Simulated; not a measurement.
# IrS, r2SCAN: a self-consistent calculation at fixed positions

Program: an electronic-structure code (development build), plane waves with its own PAW datasets. The cell is a known structure type with other elements put in, then strained and with its atoms displaced. It was generated, and needn't be a real material.

## Input

Lengths are in Å, energies in eV and positions fractional. Keys for the starting density, mixing and convergence are left out.

```yaml
crystal:
  lattice:
    - [0.002298, 2.678223, 2.730774]
    - [2.679955, 0.015939, 2.717132]
    - [2.711967, 2.696593, -0.016072]
  atoms:
    - { symbol: Ir, position: [0.003705, 0.99924, 0.982442] }
    - { symbol: S, position: [0.568486, 0.509302, 0.473006] }
kpoints:
  mp_grid: { grid: [6, 6, 6], shift: [0.5, 0.5, 0.0] }
magnetization:
  spin_polarized: false
scf:
  occupations: { method: fermi_dirac }
  lower_state_search: "off"
hamiltonian:
  pseudopotentials: { kind: paw }
  xc: r2scan
basis:
  ecutwfc: 500
```

## Result

- Free energy: -12852.9581 eV per cell, -6426.4790 eV per atom (its zero depends on the PAW datasets)
- Energy extrapolated to zero smearing: -12852.9340 eV per cell
- Valence electrons: 23
- k-points at the start of the run: 108
- Spin: not polarised

Electrons near each atom are the smooth valence density's integral over a sphere (radii in Å: Ir 1.40, S 1.32). The spheres may overlap, only waves up to 11 Å⁻¹ are summed, and the values aren't ionic charges.

| Atom | Electrons |
|---|---|
| Ir 1 | 15.60 |
| S 2 | 5.21 |

Long-wave Fourier components of the smooth valence density, as its integral over the cell times exp(-iG·r), in electrons:

| h k l | d, Å | Re | Im |
|---|---|---|---|
| 0 0 1 | 3.145 | 7.65 | 0.67 |
| 1 1 1 | 3.121 | 7.71 | 1.86 |
| 1 0 0 | 3.117 | 7.85 | 0.95 |
| 0 1 0 | 3.096 | 7.60 | 0.22 |
| 1 1 0 | 2.732 | 10.9 | -1.11 |
| 0 1 1 | 2.695 | 10.8 | 1.24 |
| 1 0 1 | 2.679 | 10.7 | 0.28 |
| 1 0 -1 | 1.929 | 5.87 | -1.06 |
| 0 1 -1 | 1.914 | 5.91 | -0.70 |
| 1 1 2 | 1.912 | 5.78 | 0.99 |
| 2 1 1 | 1.912 | 5.72 | -0.02 |
| 1 2 1 | 1.908 | 5.81 | 0.31 |
| 1 -1 0 | 1.888 | 5.67 | -0.33 |
| 1 1 -1 | 1.650 | 3.62 | -0.49 |

This state isn't known to be the ground state.
